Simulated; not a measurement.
# Sn2Mg4K3SmBi2, a composed functional: a self-consistent calculation at fixed positions

Program: an electronic-structure code (development build), plane waves with its own PAW datasets. The cell is a stack of two films. It was generated, and needn't be a real material.

## Input

Lengths are in Å, energies in eV and positions fractional. Keys for the starting density, mixing and convergence are left out.

```yaml
crystal:
  lattice:
    - [5.183113, 0.097305, -0.010707]
    - [2.675823, 4.547655, -0.03279]
    - [-0.03657, -0.108207, 17.50956]
  atoms:
    - { symbol: Sn, position: [0.962601, 0.280609, 0.0984] }
    - { symbol: Sn, position: [0.401268, 0.490626, 0.278833] }
    - { symbol: Mg, position: [0.340493, 0.58943, 0.150818] }
    - { symbol: Mg, position: [0.67344, 0.929892, 0.333473] }
    - { symbol: Mg, position: [0.61762, 0.884779, 0.041735] }
    - { symbol: Mg, position: [0.960584, 0.219261, 0.256671] }
    - { symbol: K, position: [0.303444, 0.97594, 0.722098] }
    - { symbol: K, position: [0.687375, 0.330137, 0.532114] }
    - { symbol: K, position: [0.015772, 0.656399, 0.639472] }
    - { symbol: Sm, position: [0.009799, 0.613129, 0.915172] }
    - { symbol: Bi, position: [0.333486, 0.901965, 0.493864] }
    - { symbol: Bi, position: [0.672995, 0.287256, 0.76175] }
kpoints:
  mp_grid: { grid: [4, 4, 1], shift: [0.5, 0.0, 0.5] }
magnetization:
  spin_polarized: false
scf:
  occupations: { method: fermi_dirac }
  lower_state_search: standard
hamiltonian:
  pseudopotentials: { kind: paw }
  xc: { exchange: r2scan, correlation: pbe }
basis:
  ecutwfc: 500
```

## Result

- Free energy: -57477.1497 eV per cell, -4789.7625 eV per atom (its zero depends on the PAW datasets)
- Energy extrapolated to zero smearing: -57477.0122 eV per cell
- Valence electrons: 141
- k-points at the start of the run: 8
- Spin: not polarised

Electrons near each atom are the smooth valence density's integral over a sphere (radii in Å: Sn 1.40, Mg 1.40, K 1.40, Sm 1.40, Bi 1.40). The spheres may overlap, only waves up to 11 Å⁻¹ are summed, and the values aren't ionic charges.

| Atom | Electrons |
|---|---|
| Sn 1 | 12.27 |
| Sn 2 | 12.50 |
| Mg 3 | 9.06 |
| Mg 4 | 8.70 |
| Mg 5 | 8.84 |
| Mg 6 | 8.91 |
| K 7 | 7.97 |
| K 8 | 8.00 |
| K 9 | 7.86 |
| Sm 10 | 13.59 |
| Bi 11 | 12.94 |
| Bi 12 | 12.96 |

Long-wave Fourier components of the smooth valence density, as its integral over the cell times exp(-iG·r), in electrons:

| h k l | d, Å | Re | Im |
|---|---|---|---|
| 0 0 1 | 17.509 | 2.69 | -11.2 |
| 0 0 2 | 8.754 | -11.4 | -10.6 |
| 0 0 3 | 5.836 | -1.15 | -0.85 |
| 1 1 0 | 4.563 | 10.9 | -4.44 |
| 0 1 0 | 4.496 | -7.29 | -2.20 |
| 1 1 -1 | 4.426 | -8.12 | 12.3 |
| 1 0 0 | 4.418 | -2.04 | 2.94 |
| 1 1 1 | 4.406 | -18.1 | 0.17 |
| 0 0 4 | 4.377 | 20.2 | -14.2 |
| 0 1 -1 | 4.368 | -10.2 | -4.42 |
| 0 1 1 | 4.342 | -17.5 | 2.62 |
| 1 0 1 | 4.286 | 11.7 | 12.2 |
| 1 0 -1 | 4.281 | 21.4 | -0.27 |
| 1 1 -2 | 4.062 | -6.92 | -0.55 |

This state isn't known to be the ground state.
